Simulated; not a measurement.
# Cu2Ag2Se2, a composed functional: a self-consistent calculation at fixed positions

Program: an electronic-structure code (development build), plane waves with its own PAW datasets. The cell matches entry 9008069 of the Crystallography Open Database, at 1.011 times its volume per atom.

## Input

Lengths are in Å, energies in eV and positions fractional. Keys for the starting density, mixing and convergence are left out.

```yaml
crystal:
  lattice:
    - [4.119872, 0.0, 0.0]
    - [0.0, 4.084745, 0.0]
    - [0.0, 0.0, 6.33286]
  atoms:
    - { symbol: Cu, position: [0.25, 0.75, 0.105], spin: 0.7 }
    - { symbol: Cu, position: [0.75, 0.25, 0.895], spin: 0.7 }
    - { symbol: Ag, position: [0.25, 0.25, 0.449] }
    - { symbol: Ag, position: [0.75, 0.75, 0.551] }
    - { symbol: Se, position: [0.25, 0.25, 0.873] }
    - { symbol: Se, position: [0.75, 0.75, 0.127] }
  symmetry: { detect: false, time_reversal: true }
kpoints:
  mp_grid: { grid: [3, 3, 2], shift: [0, 0, 0] }
magnetization:
  spin_polarized: true
scf:
  occupations: { method: cold, width: 0.0786 }
hamiltonian:
  pseudopotentials: { kind: paw }
  xc:
    exchange: pbe
    correlation: pbe
    exx: { coeff: 0.206, omega: 0.128 }
basis:
  ecutwfc: 420
```

## Result

The hybrid ran on the mesh above. Its free energy and density were then corrected to a 5×5×3 mesh, by adding the change that a PBE run showed between the two meshes.

- Free energy: -39372.7471 eV per cell, -6562.1245 eV per atom (its zero depends on the PAW datasets)
- Valence electrons: 108
- k-points at the start of the run: 10
- Spin: collinear
- Total spin moment of the cell: about -0.5 μB

Electrons near each atom are the smooth valence density's integral over a sphere (radii in Å: Cu 1.40, Ag 1.40, Se 1.40). The spheres may overlap, only waves up to 11 Å⁻¹ are summed, and the values aren't ionic charges. The spin moments are the program's own, from other spheres that don't overlap.

| Atom | Electrons | Spin moment, μB |
|---|---|---|
| Cu 1 | 19.33 | 0.02 |
| Cu 2 | 19.33 | 0.02 |
| Ag 3 | 17.91 | 0.00 |
| Ag 4 | 17.91 | 0.00 |
| Se 5 | 15.68 | 0.02 |
| Se 6 | 15.68 | 0.02 |

Long-wave Fourier components of the smooth valence density, as the integral over the cell of the density times exp(-iG·r), in electrons:

| h k l | d, Å | Re | Im |
|---|---|---|---|
| 0 0 1 | 6.333 | 15.7 | 0.00 |
| 1 0 1 | 3.453 | -10.6 | 0.00 |
| 1 0 -1 | 3.453 | 10.6 | 0.00 |
| 0 1 1 | 3.433 | 27.1 | 0.00 |
| 0 1 -1 | 3.433 | -27.1 | 0.00 |
| 0 0 2 | 3.166 | 27.8 | 0.00 |
| 1 1 0 | 2.901 | -17.2 | 0.00 |
| 1 -1 0 | 2.901 | 17.1 | 0.00 |
| 1 1 1 | 2.637 | 29.4 | 0.00 |
| 1 1 -1 | 2.637 | 29.4 | 0.00 |
| 1 -1 1 | 2.637 | -29.5 | 0.00 |
| 1 -1 -1 | 2.637 | -29.5 | 0.00 |
| 1 0 2 | 2.511 | 6.39 | 0.00 |
| 1 0 -2 | 2.511 | -6.39 | 0.00 |

This state isn't known to be the ground state. The atoms' spin moments are those before the correction to the finer mesh.
